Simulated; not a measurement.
# GdAl2Bi2, r2SCAN: a self-consistent calculation at fixed positions

Program: an electronic-structure code (development build), plane waves with its own PAW datasets. The cell is a known structure type with other elements put in, then strained and with its atoms displaced. It was generated, and needn't be a real material.

## Input

Lengths are in Å, energies in eV and positions fractional. Keys for the starting density, mixing and convergence are left out.

```yaml
crystal:
  lattice:
    - [2.325162, 4.02402, 0.022967]
    - [-2.282542, 3.999413, 0.008669]
    - [0.022674, 0.028965, 7.31801]
  atoms:
    - { symbol: Gd, position: [0.994844, 0.987277, 0.023016] }
    - { symbol: Al, position: [0.405424, 0.275978, 0.645122] }
    - { symbol: Al, position: [0.676324, 0.662785, 0.385204] }
    - { symbol: Bi, position: [0.269143, 0.30806, 0.234706] }
    - { symbol: Bi, position: [0.68406, 0.63328, 0.707812] }
kpoints:
  mp_grid: { grid: [5, 5, 3], shift: [0.5, 0.0, 0.5] }
magnetization:
  spin_polarized: false
scf:
  occupations: { method: fermi_dirac }
  lower_state_search: standard
hamiltonian:
  pseudopotentials: { kind: paw }
  xc: r2scan
basis:
  ecutwfc: 500
```

## Result

- Free energy: -35240.0871 eV per cell, -7048.0174 eV per atom (its zero depends on the PAW datasets)
- Energy extrapolated to zero smearing: -35240.0387 eV per cell
- Valence electrons: 54
- k-points at the start of the run: 38
- Spin: not polarised

Electrons near each atom are the smooth valence density's integral over a sphere (radii in Å: Gd 1.40, Al 1.40, Bi 1.40). The spheres may overlap, only waves up to 11 Å⁻¹ are summed, and the values aren't ionic charges.

| Atom | Electrons |
|---|---|
| Gd 1 | 15.90 |
| Al 2 | 2.06 |
| Al 3 | 2.20 |
| Bi 4 | 13.12 |
| Bi 5 | 13.24 |

Long-wave Fourier components of the smooth valence density, as its integral over the cell times exp(-iG·r), in electrons:

| h k l | d, Å | Re | Im |
|---|---|---|---|
| 0 0 1 | 7.318 | 10.6 | -2.45 |
| 1 0 0 | 4.014 | 6.10 | -0.05 |
| 1 1 0 | 4.011 | -1.59 | -3.03 |
| 0 1 0 | 3.977 | 1.56 | -1.13 |
| 0 0 2 | 3.659 | -6.11 | -10.2 |
| 1 0 1 | 3.533 | -3.09 | -7.59 |
| 1 1 1 | 3.529 | 24.0 | 6.78 |
| 1 1 -1 | 3.506 | 0.87 | 1.22 |
| 1 0 -1 | 3.506 | 29.6 | 1.52 |
| 0 1 -1 | 3.497 | 27.3 | 2.49 |
| 0 1 1 | 3.492 | -0.56 | -5.97 |
| 1 0 2 | 2.717 | 14.3 | 0.58 |
| 1 1 2 | 2.714 | 15.9 | 3.15 |
| 0 1 -2 | 2.695 | 14.5 | 2.72 |

This state isn't known to be the ground state.
